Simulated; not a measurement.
# PF4, PBE: a self-consistent calculation at fixed positions

Program: an electronic-structure code (development build), plane waves with its own PAW datasets. The system is an isolated atom, molecule or cluster in a periodic box.

## Input

Lengths are in Å, energies in eV and positions fractional. Keys for the starting density, mixing and convergence are left out.

```yaml
crystal:
  lattice:
    - [12.792785, 0.0, 0.0]
    - [0.0, 12.792785, 0.0]
    - [0.0, 0.0, 12.792785]
  atoms:
    - { symbol: P, position: [0.5, 0.5, 0.5] }
    - { symbol: F, position: [0.570598339, 0.570598339, 0.570598339] }
    - { symbol: F, position: [0.570598339, 0.429401661, 0.429401661] }
    - { symbol: F, position: [0.429401661, 0.570598339, 0.429401661] }
    - { symbol: F, position: [0.429401661, 0.429401661, 0.570598339] }
kpoints:
  mp_grid: { grid: [1, 1, 1], shift: [0.0, 0.0, 0.0] }
magnetization:
  spin_polarized: true
scf:
  occupations: { method: fermi_dirac }
hamiltonian:
  pseudopotentials: { kind: paw }
  xc: pbe
basis:
  ecutwfc: 420
```

## Result

- Free energy: -3987.5856 eV per cell, -797.5171 eV per atom (its zero depends on the PAW datasets)
- Energy extrapolated to zero smearing: -3987.5665 eV per cell
- Valence electrons: 33
- k-points at the start of the run: 1
- Spin: collinear
- Total spin moment of the cell: about -0.9 μB

Electrons near each atom are the smooth valence density's integral over a sphere (radii in Å: P 1.39, F 0.96). The spheres may overlap, only waves up to 11 Å⁻¹ are summed, and the values aren't ionic charges. The spin moments are the program's own, from other spheres that don't overlap.

| Atom | Electrons | Spin moment, μB |
|---|---|---|
| P 1 | 9.61 | -0.10 |
| F 2 | 6.80 | -0.08 |
| F 3 | 6.80 | -0.08 |
| F 4 | 6.80 | -0.08 |
| F 5 | 6.80 | -0.08 |

Long-wave Fourier components of the smooth valence density, as its integral over the cell times exp(-iG·r), in electrons:

| h k l | d, Å | Re | Im |
|---|---|---|---|
| 0 0 1 | 12.793 | -29.5 | 0.00 |
| 0 1 0 | 12.793 | -29.5 | 0.00 |
| 1 0 0 | 12.793 | -29.5 | 0.00 |
| 0 1 1 | 9.046 | 26.4 | 0.00 |
| 0 1 -1 | 9.046 | 26.4 | 0.00 |
| 1 0 1 | 9.046 | 26.4 | 0.00 |
| 1 0 -1 | 9.046 | 26.4 | 0.00 |
| 1 1 0 | 9.046 | 26.4 | 0.00 |
| 1 -1 0 | 9.046 | 26.4 | 0.00 |
| 1 1 1 | 7.386 | -23.7 | -2.16 |
| 1 1 -1 | 7.386 | -23.7 | 2.16 |
| 1 -1 1 | 7.386 | -23.7 | 2.16 |
| 1 -1 -1 | 7.386 | -23.7 | -2.16 |
| 0 0 2 | 6.396 | 20.3 | 0.00 |

This state isn't known to be the ground state.
